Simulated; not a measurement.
# Br10Ge4Au2, r2SCAN: a self-consistent calculation at fixed positions

Program: an electronic-structure code (development build), plane waves with its own PAW datasets. The cell is a known structure type with other elements put in, at an estimated volume. It was generated, and needn't be a real material.

## Input

Lengths are in Å, energies in eV and positions fractional. Keys for the starting density, mixing and convergence are left out.

```yaml
crystal:
  lattice:
    - [0.0, 6.688167, 0.0]
    - [7.916654, -3.344083, 0.0]
    - [0.785141, 0.0, -7.52828]
  atoms:
    - { symbol: Br, position: [0.47157, 0.1752, 0.5796] }
    - { symbol: Br, position: [0.29637, 0.8248, 0.9204] }
    - { symbol: Br, position: [0.52843, 0.8248, 0.4204] }
    - { symbol: Br, position: [0.70363, 0.1752, 0.0796] }
    - { symbol: Ge, position: [0.33551, 0.20716, 0.93609] }
    - { symbol: Ge, position: [0.12835, 0.79284, 0.56391] }
    - { symbol: Ge, position: [0.66449, 0.79284, 0.06391] }
    - { symbol: Ge, position: [0.87165, 0.20716, 0.43609] }
    - { symbol: Au, position: [0.5, 0.5, 0.5] }
    - { symbol: Au, position: [0.0, 0.5, 0.0] }
    - { symbol: Br, position: [0.13548, 0.4411, 0.68109] }
    - { symbol: Br, position: [0.69438, 0.5589, 0.81891] }
    - { symbol: Br, position: [0.86452, 0.5589, 0.31891] }
    - { symbol: Br, position: [0.30562, 0.4411, 0.18109] }
    - { symbol: Br, position: [0.075, 0.0, 0.25] }
    - { symbol: Br, position: [0.925, 0.0, 0.75] }
kpoints:
  mp_grid: { grid: [3, 3, 3], shift: [0.0, 0.5, 0.5] }
magnetization:
  spin_polarized: false
scf:
  occupations: { method: fermi_dirac, width: 0.0411 }
  lower_state_search: "off"
hamiltonian:
  pseudopotentials: { kind: paw }
  xc: r2scan
basis:
  ecutwfc: 500
```

## Result

- Free energy: -71470.9257 eV per cell, -4466.9329 eV per atom (its zero depends on the PAW datasets)
- Energy extrapolated to zero smearing: -71470.9256 eV per cell
- Valence electrons: 164
- k-points at the start of the run: 10
- Spin: not polarised

Electrons near each atom are the smooth valence density's integral over a sphere (radii in Å: Br 1.40, Ge 1.40, Au 1.40). The spheres may overlap, only waves up to 11 Å⁻¹ are summed, and the values aren't ionic charges.

| Atom | Electrons |
|---|---|
| Br 1 | 6.09 |
| Br 2 | 6.09 |
| Br 3 | 6.09 |
| Br 4 | 6.09 |
| Ge 5 | 12.26 |
| Ge 6 | 12.26 |
| Ge 7 | 12.26 |
| Ge 8 | 12.26 |
| Au 9 | 17.84 |
| Au 10 | 17.84 |
| Br 11 | 6.12 |
| Br 12 | 6.12 |
| Br 13 | 6.12 |
| Br 14 | 6.12 |
| Br 15 | 6.04 |
| Br 16 | 6.04 |

Long-wave Fourier components of the smooth valence density, as its integral over the cell times exp(-iG·r), in electrons:

| h k l | d, Å | Re | Im |
|---|---|---|---|
| 0 1 0 | 7.874 | -20.9 | 0.00 |
| 1 0 0 | 6.156 | 3.71 | 0.00 |
| 1 -1 0 | 6.156 | 3.71 | 0.00 |
| 1 0 1 | 4.863 | 20.9 | 0.00 |
| 1 -1 -1 | 4.863 | -20.9 | 0.00 |
| 1 0 -1 | 4.674 | -6.13 | 0.00 |
| 1 -1 1 | 4.674 | 6.13 | 0.00 |
| 1 1 0 | 4.129 | -0.94 | 0.00 |
| 1 -2 0 | 4.129 | -0.94 | 0.00 |
| 0 2 0 | 3.937 | 2.23 | 0.00 |
| 0 0 2 | 3.764 | 47.3 | 0.00 |
| 1 1 1 | 3.752 | -57.5 | 0.00 |
| 1 -2 -1 | 3.752 | 57.5 | 0.00 |
| 0 1 2 | 3.542 | -0.54 | 0.00 |

This state isn't known to be the ground state.
